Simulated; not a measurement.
# C31B, PBE: a self-consistent calculation at fixed positions

Program: an electronic-structure code (development build), plane waves with its own PAW datasets. The cell is a crystal's, with a point defect. It was generated, and needn't be a real material.

## Input

Lengths are in Å, energies in eV and positions fractional. Keys for the starting density, mixing and convergence are left out.

```yaml
crystal:
  lattice:
    - [-3.53682827, 3.53682827, 3.53682827]
    - [3.53682827, -3.53682827, 3.53682827]
    - [3.53682827, 3.53682827, -3.53682827]
  atoms:
    - { symbol: C, position: [0.0, 0.0, 0.0] }
    - { symbol: C, position: [0.0, 0.25, 0.75] }
    - { symbol: C, position: [0.0, 0.5, 0.5] }
    - { symbol: C, position: [0.0, 0.75, 0.25] }
    - { symbol: C, position: [0.25, 0.0, 0.75] }
    - { symbol: C, position: [0.25, 0.25, 0.5] }
    - { symbol: C, position: [0.25, 0.5, 0.25] }
    - { symbol: C, position: [0.25, 0.75, 0.0] }
    - { symbol: C, position: [0.5, 0.0, 0.5] }
    - { symbol: C, position: [0.5, 0.25, 0.25] }
    - { symbol: C, position: [0.5, 0.5, 0.0] }
    - { symbol: C, position: [0.5, 0.75, 0.75] }
    - { symbol: C, position: [0.75, 0.0, 0.25] }
    - { symbol: C, position: [0.75, 0.25, 0.0] }
    - { symbol: C, position: [0.75, 0.5, 0.75] }
    - { symbol: C, position: [0.75, 0.75, 0.5] }
    - { symbol: C, position: [0.25, 0.25, 0.25] }
    - { symbol: C, position: [0.25, 0.5, 0.0] }
    - { symbol: C, position: [0.25, 0.75, 0.75] }
    - { symbol: C, position: [0.25, 0.0, 0.5] }
    - { symbol: C, position: [0.5, 0.25, 0.0] }
    - { symbol: C, position: [0.5, 0.5, 0.75] }
    - { symbol: C, position: [0.5, 0.75, 0.5] }
    - { symbol: C, position: [0.5, 0.0, 0.25] }
    - { symbol: C, position: [0.75, 0.25, 0.75] }
    - { symbol: C, position: [0.75, 0.5, 0.5] }
    - { symbol: C, position: [0.75, 0.75, 0.25] }
    - { symbol: C, position: [0.75, 0.0, 0.0] }
    - { symbol: C, position: [0.0, 0.25, 0.5] }
    - { symbol: C, position: [0.0, 0.5, 0.25] }
    - { symbol: C, position: [0.0, 0.75, 0.0] }
    - { symbol: B, position: [0.0, 0.0, 0.75], spin: 1.0 }
kpoints:
  mp_grid: { grid: [4, 4, 4], shift: [0.0, 0.0, 0.0] }
magnetization:
  spin_polarized: true
scf:
  occupations: { method: fermi_dirac }
hamiltonian:
  pseudopotentials: { kind: paw }
  xc: pbe
basis:
  ecutwfc: 420
```

## Result

- Free energy: -7929.3542 eV per cell, -247.7923 eV per atom (its zero depends on the PAW datasets)
- Energy extrapolated to zero smearing: -7929.3164 eV per cell
- Valence electrons: 127
- k-points at the start of the run: 8
- Spin: collinear, with every site's spin moment under 0.01 μB

Electrons near each atom are the smooth valence density's integral over a sphere (radii in Å: C 1.06, B 1.15). The spheres may overlap, only waves up to 11 Å⁻¹ are summed, and the values aren't ionic charges.

| Atom | Electrons |
|---|---|
| C 1 | 4.77 |
| C 2 | 4.77 |
| C 3 | 4.77 |
| C 4 | 4.77 |
| C 5 | 4.77 |
| C 6 | 4.77 |
| C 7 | 4.77 |
| C 8 | 4.77 |
| C 9 | 4.77 |
| C 10 | 4.77 |
| C 11 | 4.77 |
| C 12 | 4.77 |
| C 13 | 4.77 |
| C 14 | 4.77 |
| C 15 | 4.77 |
| C 16 | 4.77 |
| C 17 | 4.76 |
| C 18 | 4.76 |
| C 19 | 4.76 |
| C 20 | 4.76 |
| C 21 | 4.76 |
| C 22 | 4.77 |
| C 23 | 4.76 |
| C 24 | 4.77 |
| C 25 | 4.76 |
| C 26 | 4.76 |
| C 27 | 4.76 |
| C 28 | 4.76 |
| C 29 | 4.76 |
| C 30 | 4.77 |
| C 31 | 4.76 |
| B 32 | 4.65 |

Long-wave Fourier components of the smooth valence density, as its integral over the cell times exp(-iG·r), in electrons:

| h k l | d, Å | Re | Im |
|---|---|---|---|
| 0 0 1 | 5.002 | 0.00 | -0.82 |
| 0 1 0 | 5.002 | -0.82 | 0.00 |
| 0 1 -1 | 5.002 | 0.00 | 0.82 |
| 1 0 0 | 5.002 | -0.82 | 0.00 |
| 1 0 -1 | 5.002 | 0.00 | 0.82 |
| 1 -1 0 | 5.002 | -0.82 | 0.00 |
| 1 1 -1 | 3.537 | 0.00 | 0.81 |
| 1 -1 1 | 3.537 | 0.00 | -0.81 |
| 1 -1 -1 | 3.537 | 0.00 | 0.81 |
| 2 0 -1 | 2.888 | 0.06 | 0.74 |
| 0 1 1 | 2.888 | 0.06 | -0.74 |
| 0 1 -2 | 2.888 | 0.74 | 0.06 |
| 0 2 -1 | 2.888 | 0.06 | 0.74 |
| 1 0 1 | 2.888 | 0.06 | -0.74 |

This state isn't known to be the ground state.
